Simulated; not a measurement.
# Lu, HSE06: a self-consistent calculation at fixed positions

Program: an electronic-structure code (development build), plane waves with its own PAW datasets. The system is an isolated atom, molecule or cluster in a periodic box.

## Input

Lengths are in Å, energies in eV and positions fractional. Keys for the starting density, mixing and convergence are left out.

```yaml
crystal:
  lattice:
    - [11.47678, 0.0, 0.0]
    - [0.0, 11.339642, 0.0]
    - [0.0, 0.0, 10.831006]
  atoms:
    - { symbol: Lu, position: [0.5, 0.5, 0.5], spin: 1.0 }
kpoints:
  mp_grid: { grid: [1, 1, 1], shift: [0, 0, 0] }
magnetization:
  spin_polarized: true
scf:
  occupations: { method: fermi_dirac, width: 0.0102 }
hamiltonian:
  pseudopotentials: { kind: paw }
  xc: hse06
basis:
  ecutwfc: 420
```

## Result

- Free energy: -14728.1432 eV per cell, -14728.1432 eV per atom (its zero depends on the PAW datasets)
- Valence electrons: 25
- k-points at the start of the run: 1
- Spin: collinear
- Total spin moment of the cell: about 1.0 μB

Electrons near each atom are the smooth valence density's integral over a sphere (radii in Å: Lu 1.40). The spheres may overlap, only waves up to 11 Å⁻¹ are summed, and the values aren't ionic charges. The spin moments are the program's own, from other spheres that don't overlap.

| Atom | Electrons | Spin moment, μB |
|---|---|---|
| Lu 1 | 22.71 | 1.00 |

Long-wave Fourier components of the smooth valence density, as its integral over the cell times exp(-iG·r), in electrons:

| h k l | d, Å | Re | Im |
|---|---|---|---|
| 1 0 0 | 11.477 | -24.1 | 0.00 |
| 0 1 0 | 11.340 | -24.0 | 0.00 |
| 0 0 1 | 10.831 | -24.0 | 0.00 |
| 1 1 0 | 8.066 | 23.3 | 0.00 |
| 1 -1 0 | 8.066 | 23.3 | 0.00 |
| 1 0 1 | 7.877 | 23.2 | 0.00 |
| 1 0 -1 | 7.877 | 23.2 | 0.00 |
| 0 1 1 | 7.832 | 23.1 | 0.00 |
| 0 1 -1 | 7.832 | 23.1 | 0.00 |
| 1 1 1 | 6.469 | -22.4 | 0.00 |
| 1 1 -1 | 6.469 | -22.4 | 0.00 |
| 1 -1 1 | 6.469 | -22.4 | 0.00 |
| 1 -1 -1 | 6.469 | -22.4 | 0.00 |
| 2 0 0 | 5.738 | 22.0 | 0.00 |

This state isn't known to be the ground state.
